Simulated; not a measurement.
# Ca2CuO3, r2SCANh: a self-consistent calculation at fixed positions

Program: an electronic-structure code (development build), plane waves with its own PAW datasets. The cell is strained, with displaced atoms. It was generated, and needn't be a real material.

## Input

Lengths are in Å, energies in eV and positions fractional. Keys for the starting density, mixing and convergence are left out.

```yaml
crystal:
  lattice:
    - [0.003053, 0.01313, 3.295238]
    - [0.005127, -3.819971, -0.015225]
    - [6.193863, 1.895117, -1.634275]
  atoms:
    - { symbol: Ca, position: [0.63559, 0.154874, 0.301707] }
    - { symbol: Ca, position: [0.370773, 0.849623, 0.698537] }
    - { symbol: Cu, position: [0.026673, 0.472761, 0.012666], spin: 1.0 }
    - { symbol: O, position: [0.843613, 0.345599, 0.693301] }
    - { symbol: O, position: [0.146641, 0.664471, 0.312928] }
    - { symbol: O, position: [0.979467, 0.995735, 0.000281] }
kpoints:
  mp_grid: { grid: [6, 5, 3], shift: [0, 0, 0] }
magnetization:
  spin_polarized: true
scf:
  occupations: { method: fermi_dirac, width: 0.0427 }
hamiltonian:
  pseudopotentials: { kind: paw }
  xc: r2scanh
basis:
  ecutwfc: 500
```

## Result

- Free energy: -11984.7842 eV per cell, -1997.4640 eV per atom (its zero depends on the PAW datasets)
- Energy extrapolated to zero smearing: -11984.7826 eV per cell
- Valence electrons: 57
- k-points at the start of the run: 46
- Spin: collinear
- Total spin moment of the cell: about 0.2 μB

Electrons near each atom are the smooth valence density's integral over a sphere (radii in Å: Ca 1.40, Cu 1.40, O 0.95). The spheres may overlap, only waves up to 11 Å⁻¹ are summed, and the values aren't ionic charges. The spin moments are the program's own, from other spheres that don't overlap.

| Atom | Electrons | Spin moment, μB |
|---|---|---|
| Ca 1 | 8.50 | 0.00 |
| Ca 2 | 8.52 | 0.00 |
| Cu 3 | 19.44 | 0.14 |
| O 4 | 5.68 | 0.01 |
| O 5 | 5.71 | 0.02 |
| O 6 | 5.75 | 0.03 |

Long-wave Fourier components of the smooth valence density, as its integral over the cell times exp(-iG·r), in electrons:

| h k l | d, Å | Re | Im |
|---|---|---|---|
| 0 0 1 | 6.198 | 13.7 | -1.30 |
| 0 1 0 | 3.653 | -8.30 | -2.46 |
| 0 1 -1 | 3.648 | -8.28 | -3.76 |
| 1 0 0 | 3.186 | 16.9 | -1.54 |
| 1 0 -1 | 3.183 | 18.9 | -0.32 |
| 0 0 2 | 3.099 | 3.04 | -2.09 |
| 0 1 1 | 2.809 | -11.2 | -1.47 |
| 0 1 -2 | 2.801 | -10.5 | -4.24 |
| 1 0 1 | 2.579 | 18.1 | -3.06 |
| 1 0 -2 | 2.574 | 19.1 | -0.31 |
| 1 -1 0 | 2.505 | -25.9 | 4.38 |
| 1 1 -1 | 2.485 | -26.5 | -0.31 |
| 1 -1 -1 | 2.323 | -1.71 | 3.85 |
| 1 -1 1 | 2.322 | -3.81 | 5.60 |

A later search on this cell and these settings reached a state 29 meV per atom lower, so the state above isn't the ground state.
